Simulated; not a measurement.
# SnAsLi, PBE with spin-orbit coupling: a self-consistent calculation at fixed positions

Program: an electronic-structure code (development build), plane waves with its own PAW datasets. The cell is a known structure type with other elements put in, at an estimated volume, with no exact symmetry. It was generated, and needn't be a real material.

## Input

Lengths are in Å, energies in eV and positions fractional. Keys for the starting density, mixing and convergence are left out.

```yaml
crystal:
  lattice:
    - [0.0066083, 3.11588555, 3.16826668]
    - [3.14392697, 0.0121833, 3.16269167]
    - [3.14419202, 3.11057659, 0.01191825]
  atoms:
    - { symbol: Sn, position: [0.935418, 0.957896, 0.078744] }
    - { symbol: As, position: [0.784383, 0.764271, 0.736706] }
    - { symbol: Li, position: [0.423871, 0.432699, 0.619242] }
kpoints:
  mp_grid: { grid: [5, 5, 5], shift: [0.5, 0.5, 0.5] }
magnetization:
  noncollinear: true
  spin_orbit: true
scf:
  occupations: { method: cold, width: 0.0617 }
hamiltonian:
  pseudopotentials: { kind: paw_fr }
  xc: pbe
basis:
  ecutwfc: 420
```

## Result

- Free energy: -11086.8270 eV per cell, -3695.6090 eV per atom (its zero depends on the PAW datasets)
- Energy extrapolated to zero smearing: -11086.8271 eV per cell
- Valence electrons: 32
- k-points at the start of the run: 63
- Spin: spinor wavefunctions, with every site's spin moment under 0.01 μB

Electrons near each atom are the smooth valence density's integral over a sphere (radii in Å: Sn 1.40, As 1.40, Li 1.40). The spheres may overlap, only waves up to 11 Å⁻¹ are summed, and the values aren't ionic charges.

| Atom | Electrons |
|---|---|
| Sn 1 | 12.41 |
| As 2 | 14.32 |
| Li 3 | 2.90 |

Long-wave Fourier components of the smooth valence density, as its integral over the cell times exp(-iG·r), in electrons:

| h k l | d, Å | Re | Im |
|---|---|---|---|
| 1 1 1 | 3.632 | 4.74 | -9.65 |
| 1 0 0 | 3.622 | 9.27 | 13.7 |
| 0 0 1 | 3.614 | 5.81 | 8.20 |
| 0 1 0 | 3.614 | 8.23 | 12.8 |
| 1 1 0 | 3.159 | -2.11 | 9.92 |
| 0 1 1 | 3.141 | -0.39 | -2.46 |
| 1 0 1 | 3.107 | -0.10 | 0.13 |
| 1 2 1 | 2.230 | 14.3 | 0.97 |
| 1 0 -1 | 2.225 | 11.8 | 3.83 |
| 2 1 1 | 2.221 | 13.4 | 0.84 |
| 1 1 2 | 2.211 | 14.7 | -3.84 |
| 0 1 -1 | 2.209 | 12.7 | 4.16 |
| 1 -1 0 | 2.206 | 15.1 | -0.06 |
| 2 2 1 | 1.906 | 6.01 | 8.22 |

This state isn't known to be the ground state.
